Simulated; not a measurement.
# S8PbMo6, PBE: a self-consistent calculation at fixed positions

Program: an electronic-structure code (development build), plane waves with its own PAW datasets. The cell is a slab in vacuum. It was generated, and needn't be a real material.

## Input

Lengths are in Å, energies in eV and positions fractional. Keys for the starting density, mixing and convergence are left out.

```yaml
crystal:
  lattice:
    - [6.625301, 0.0, 0.0]
    - [0.175111, -6.611356, 0.0]
    - [0.0, 0.0, 24.33313891]
  atoms:
    - { symbol: S, position: [0.231265, 0.277504, 0.52158251] }
    - { symbol: S, position: [0.748004, 0.760397, 0.38656034] }
    - { symbol: S, position: [0.107922, 0.385354, 0.38265167] }
    - { symbol: S, position: [0.375444, 0.753466, 0.48479855] }
    - { symbol: S, position: [0.715782, 0.151164, 0.55136653] }
    - { symbol: S, position: [0.846984, 0.624348, 0.52060009] }
    - { symbol: S, position: [0.599319, 0.275804, 0.41943096] }
    - { symbol: S, position: [0.215228, 0.903383, 0.61734833] }
    - { symbol: Pb, position: [0.97392, 0.984467, 0.44785734] }
    - { symbol: Mo, position: [0.376751, 0.258971, 0.61164375] }
    - { symbol: Mo, position: [0.19953, 0.568884, 0.56589967] }
    - { symbol: Mo, position: [0.527504, 0.424841, 0.51983097] }
    - { symbol: Mo, position: [0.54748, 0.786896, 0.57541872] }
    - { symbol: Mo, position: [0.742633, 0.451651, 0.61246892] }
    - { symbol: Mo, position: [0.445544, 0.586728, 0.38639063] }
kpoints:
  mp_grid: { grid: [3, 3, 1], shift: [0.0, 0.0, 0.0] }
magnetization:
  spin_polarized: false
scf:
  occupations: { method: fermi_dirac }
hamiltonian:
  pseudopotentials: { kind: paw }
  xc: pbe
basis:
  ecutwfc: 420
efield:
  axis: 3
  dipole_correction: true
  amplitude: 0.084
```

## Result

- Free energy: -48854.9655 eV per cell, -3256.9977 eV per atom (its zero depends on the PAW datasets)
- Energy extrapolated to zero smearing: -48854.7416 eV per cell
- Valence electrons: 146
- k-points at the start of the run: 5
- Spin: not polarised

Electrons near each atom are the smooth valence density's integral over a sphere (radii in Å: S 1.32, Pb 1.40, Mo 1.40). The spheres may overlap, only waves up to 11 Å⁻¹ are summed, and the values aren't ionic charges.

| Atom | Electrons |
|---|---|
| S 1 | 5.74 |
| S 2 | 5.26 |
| S 3 | 5.02 |
| S 4 | 5.35 |
| S 5 | 5.43 |
| S 6 | 5.36 |
| S 7 | 5.18 |
| S 8 | 5.28 |
| Pb 9 | 11.81 |
| Mo 10 | 12.58 |
| Mo 11 | 12.85 |
| Mo 12 | 13.14 |
| Mo 13 | 12.55 |
| Mo 14 | 12.51 |
| Mo 15 | 12.32 |

Long-wave Fourier components of the smooth valence density, as its integral over the cell times exp(-iG·r), in electrons:

| h k l | d, Å | Re | Im |
|---|---|---|---|
| 0 0 1 | 24.333 | -125 | 14.1 |
| 0 0 2 | 12.167 | 72.9 | -24.0 |
| 0 0 3 | 8.111 | -13.9 | 27.2 |
| 1 0 0 | 6.623 | -28.9 | -4.02 |
| 0 1 0 | 6.611 | -31.5 | 2.06 |
| 1 0 1 | 6.391 | 26.8 | -3.90 |
| 1 0 -1 | 6.391 | 21.4 | 10.1 |
| 0 1 1 | 6.380 | 32.2 | -5.75 |
| 0 1 -1 | 6.380 | 19.7 | 1.36 |
| 0 0 4 | 6.083 | -27.4 | -24.1 |
| 1 0 2 | 5.817 | -16.7 | 11.5 |
| 1 0 -2 | 5.817 | -7.56 | -13.6 |
| 0 1 2 | 5.809 | -20.6 | 10.8 |
| 0 1 -2 | 5.809 | -4.00 | -6.08 |

This state isn't known to be the ground state.
